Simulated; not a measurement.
# Ca8As4, a composed functional: a self-consistent calculation at fixed positions

Program: an electronic-structure code (development build), plane waves with its own PAW datasets. The cell is a slab in vacuum. It was generated, and needn't be a real material.

## Input

Lengths are in Å, energies in eV and positions fractional. Keys for the starting density, mixing and convergence are left out.

```yaml
crystal:
  lattice:
    - [4.745827, 0.0, 0.0]
    - [-0.056534, -4.742344, 0.0]
    - [0.0, 0.0, 30.35589807]
  atoms:
    - { symbol: Ca, position: [0.257282, 0.744302, 0.37256041] }
    - { symbol: Ca, position: [0.816061, 0.292044, 0.62948188] }
    - { symbol: Ca, position: [0.783077, 0.299678, 0.37181035] }
    - { symbol: Ca, position: [0.306783, 0.807368, 0.63346813] }
    - { symbol: Ca, position: [0.788047, 0.751953, 0.4583476] }
    - { symbol: Ca, position: [0.274238, 0.288359, 0.71998852] }
    - { symbol: Ca, position: [0.753183, 0.757158, 0.28001148] }
    - { symbol: Ca, position: [0.289671, 0.287427, 0.5424165] }
    - { symbol: As, position: [0.260607, 0.229219, 0.30507886] }
    - { symbol: As, position: [0.800461, 0.787484, 0.55829407] }
    - { symbol: As, position: [0.252635, 0.285903, 0.43710541] }
    - { symbol: As, position: [0.812728, 0.779364, 0.6958566] }
kpoints:
  mp_grid: { grid: [4, 4, 1], shift: [0.5, 0.0, 0.0] }
magnetization:
  spin_polarized: false
scf:
  occupations: { method: fermi_dirac }
  lower_state_search: "off"
hamiltonian:
  pseudopotentials: { kind: paw }
  xc: { exchange: { pbe: 0.17, b88: 0.83 }, correlation: pbe }
efield:
  axis: 3
  dipole_correction: true
  amplitude: 0.1
basis:
  ecutwfc: 420
```

## Result

- Free energy: -34035.5592 eV per cell, -2836.2966 eV per atom (its zero depends on the PAW datasets)
- Energy extrapolated to zero smearing: -34035.5134 eV per cell
- Valence electrons: 140
- k-points at the start of the run: 8
- Spin: not polarised

Electrons near each atom are the smooth valence density's integral over a sphere (radii in Å: Ca 1.40, As 1.40). The spheres may overlap, only waves up to 11 Å⁻¹ are summed, and the values aren't ionic charges.

| Atom | Electrons |
|---|---|
| Ca 1 | 8.51 |
| Ca 2 | 8.48 |
| Ca 3 | 8.50 |
| Ca 4 | 8.48 |
| Ca 5 | 8.36 |
| Ca 6 | 8.32 |
| Ca 7 | 8.30 |
| Ca 8 | 8.33 |
| As 9 | 13.95 |
| As 10 | 13.99 |
| As 11 | 14.04 |
| As 12 | 13.99 |

Long-wave Fourier components of the smooth valence density, as its integral over the cell times exp(-iG·r), in electrons:

| h k l | d, Å | Re | Im |
|---|---|---|---|
| 0 0 1 | 30.356 | -88.0 | -0.04 |
| 0 0 2 | 15.178 | -5.01 | 0.72 |
| 0 0 3 | 10.119 | 38.5 | -1.62 |
| 0 0 4 | 7.589 | -6.91 | 1.55 |
| 0 0 5 | 6.071 | -15.8 | -0.04 |
| 0 0 6 | 5.059 | -5.99 | -2.12 |
| 1 0 0 | 4.745 | 8.43 | -1.83 |
| 0 1 0 | 4.742 | -0.86 | 0.41 |
| 1 0 1 | 4.689 | -19.7 | 5.01 |
| 1 0 -1 | 4.689 | 8.13 | -3.17 |
| 0 1 1 | 4.686 | -12.7 | 2.38 |
| 0 1 -1 | 4.686 | 16.2 | -2.88 |
| 1 0 2 | 4.529 | 19.8 | -2.27 |
| 1 0 -2 | 4.529 | -18.7 | 4.18 |

This state isn't known to be the ground state.
